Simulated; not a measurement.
# Rb3InF6, r2SCAN: a self-consistent calculation at fixed positions

Program: an electronic-structure code (development build), plane waves with its own PAW datasets. The cell is a known structure type with other elements put in, then strained and with its atoms displaced. It was generated, and needn't be a real material.

## Input

Lengths are in Å, energies in eV and positions fractional. Keys for the starting density, mixing and convergence are left out.

```yaml
crystal:
  lattice:
    - [0.005117, 4.737307, 4.739235]
    - [4.741737, 0.002591, 4.741761]
    - [4.740051, 4.738147, 0.004277]
  atoms:
    - { symbol: Rb, position: [0.474829, 0.50782, 0.517244] }
    - { symbol: In, position: [0.974141, 0.005406, 0.007901] }
    - { symbol: Rb, position: [0.242246, 0.229612, 0.265462] }
    - { symbol: Rb, position: [0.726421, 0.761817, 0.755733] }
    - { symbol: F, position: [0.782681, 0.216432, 0.228332] }
    - { symbol: F, position: [0.224312, 0.780966, 0.224545] }
    - { symbol: F, position: [0.220409, 0.769189, 0.792165] }
    - { symbol: F, position: [0.79309, 0.234774, 0.745129] }
    - { symbol: F, position: [0.210571, 0.211875, 0.795628] }
    - { symbol: F, position: [0.792032, 0.785075, 0.224116] }
kpoints:
  mp_grid: { grid: [4, 4, 4], shift: [0.0, 0.5, 0.0] }
magnetization:
  spin_polarized: false
scf:
  occupations: { method: cold, width: 0.0504 }
  lower_state_search: "off"
hamiltonian:
  pseudopotentials: { kind: paw }
  xc: r2scan
basis:
  ecutwfc: 500
```

## Result

- Free energy: -20315.9240 eV per cell, -2031.5924 eV per atom (its zero depends on the PAW datasets)
- Energy extrapolated to zero smearing: -20315.9240 eV per cell
- Valence electrons: 82
- k-points at the start of the run: 32
- Spin: not polarised

Electrons near each atom are the smooth valence density's integral over a sphere (radii in Å: Rb 1.40, In 1.40, F 0.96). The spheres may overlap, only waves up to 11 Å⁻¹ are summed, and the values aren't ionic charges.

| Atom | Electrons |
|---|---|
| Rb 1 | 7.53 |
| In 2 | 11.73 |
| Rb 3 | 7.43 |
| Rb 4 | 7.43 |
| F 5 | 6.73 |
| F 6 | 6.71 |
| F 7 | 6.72 |
| F 8 | 6.72 |
| F 9 | 6.72 |
| F 10 | 6.77 |

Long-wave Fourier components of the smooth valence density, as its integral over the cell times exp(-iG·r), in electrons:

| h k l | d, Å | Re | Im |
|---|---|---|---|
| 1 1 1 | 5.475 | 10.8 | 0.44 |
| 0 1 0 | 5.471 | 12.1 | 0.06 |
| 0 0 1 | 5.469 | 9.68 | -0.01 |
| 1 0 0 | 5.467 | 11.7 | 0.24 |
| 1 1 0 | 4.738 | 18.2 | -0.56 |
| 0 1 1 | 4.738 | 17.5 | -1.15 |
| 1 0 1 | 4.736 | 17.1 | -1.40 |
| 1 2 1 | 3.353 | 12.6 | 0.60 |
| 1 1 2 | 3.351 | 11.6 | -1.76 |
| 2 1 1 | 3.350 | 12.5 | 5.13 |
| 0 1 -1 | 3.349 | 12.0 | 3.48 |
| 1 -1 0 | 3.349 | 11.7 | 3.69 |
| 1 0 -1 | 3.348 | 12.2 | 1.61 |
| 1 2 2 | 2.859 | 1.91 | 0.56 |

This state isn't known to be the ground state.
